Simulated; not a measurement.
# PtEu2Cl6, PBEsol +U: a self-consistent calculation at fixed positions

Program: an electronic-structure code (development build), plane waves with its own PAW datasets. The cell is a known structure type with other elements put in, at an estimated volume. It was generated, and needn't be a real material.

## Input

Lengths are in Å, energies in eV and positions fractional. Keys for the starting density, mixing and convergence are left out.

```yaml
crystal:
  lattice:
    - [0.0, 4.81036222, 4.81036222]
    - [4.81036222, 0.0, 4.81036222]
    - [4.81036222, 4.81036222, 0.0]
  atoms:
    - { symbol: Pt, position: [0.0, 0.0, 0.0] }
    - { symbol: Eu, position: [0.25, 0.25, 0.25], spin: 2.1 }
    - { symbol: Eu, position: [0.75, 0.75, 0.75], spin: 2.1 }
    - { symbol: Cl, position: [0.76346, 0.23654, 0.23654] }
    - { symbol: Cl, position: [0.23654, 0.76346, 0.23654] }
    - { symbol: Cl, position: [0.23654, 0.76346, 0.76346] }
    - { symbol: Cl, position: [0.76346, 0.23654, 0.76346] }
    - { symbol: Cl, position: [0.23654, 0.23654, 0.76346] }
    - { symbol: Cl, position: [0.76346, 0.76346, 0.23654] }
kpoints:
  mp_grid: { grid: [3, 3, 3], shift: [0.0, 0.0, 0.0] }
magnetization:
  spin_polarized: true
scf:
  occupations: { method: cold, width: 0.0675 }
hamiltonian:
  pseudopotentials: { kind: paw }
  xc: pbesol
  hubbard:
    projectors: all-electron-ortho-atomic
    sites:
      - { species: Eu, l: f, u_eff: 4.4 }
      - { species: Cl, l: p, u_eff: 0.0 }
    v: [{ species: [Eu, Cl], l: [f, p], v: 0.64, r_cut: 4.085 }]
basis:
  ecutwfc: 420
```

## Result

- Free energy: -36088.3558 eV per cell, -4009.8173 eV per atom (its zero depends on the PAW datasets)
- Energy extrapolated to zero smearing: -36088.3522 eV per cell
- Valence electrons: 94
- k-points at the start of the run: 4
- Spin: collinear
- Total spin moment of the cell: about 13.6 μB

Electrons near each atom are the smooth valence density's integral over a sphere (radii in Å: Pt 1.40, Eu 1.40, Cl 1.28). The spheres may overlap, only waves up to 11 Å⁻¹ are summed, and the values aren't ionic charges. The spin moments are the program's own, from other spheres that don't overlap.

| Atom | Electrons | Spin moment, μB |
|---|---|---|
| Pt 1 | 17.63 | -0.26 |
| Eu 2 | 14.68 | 6.98 |
| Eu 3 | 14.68 | 6.98 |
| Cl 4 | 6.31 | -0.04 |
| Cl 5 | 6.31 | -0.04 |
| Cl 6 | 6.31 | -0.04 |
| Cl 7 | 6.31 | -0.04 |
| Cl 8 | 6.31 | -0.04 |
| Cl 9 | 6.31 | -0.04 |

Long-wave Fourier components of the smooth valence density, as its integral over the cell times exp(-iG·r), in electrons:

| h k l | d, Å | Re | Im |
|---|---|---|---|
| 0 0 1 | 5.554 | 18.1 | 0.00 |
| 0 1 0 | 5.554 | 18.1 | 0.00 |
| 1 0 0 | 5.554 | 18.1 | 0.00 |
| 1 1 1 | 5.554 | 18.1 | 0.00 |
| 0 1 1 | 4.810 | -0.50 | 0.00 |
| 1 0 1 | 4.810 | -0.50 | 0.00 |
| 1 1 0 | 4.810 | -0.50 | 0.00 |
| 1 2 1 | 3.401 | 25.5 | 0.00 |
| 2 1 1 | 3.401 | 25.5 | 0.00 |
| 0 1 -1 | 3.401 | 25.5 | 0.00 |
| 1 0 -1 | 3.401 | 25.5 | 0.00 |
| 1 1 2 | 3.401 | 25.5 | 0.00 |
| 1 -1 0 | 3.401 | 25.5 | 0.00 |
| 0 1 2 | 2.901 | 9.94 | 0.00 |

This state isn't known to be the ground state.
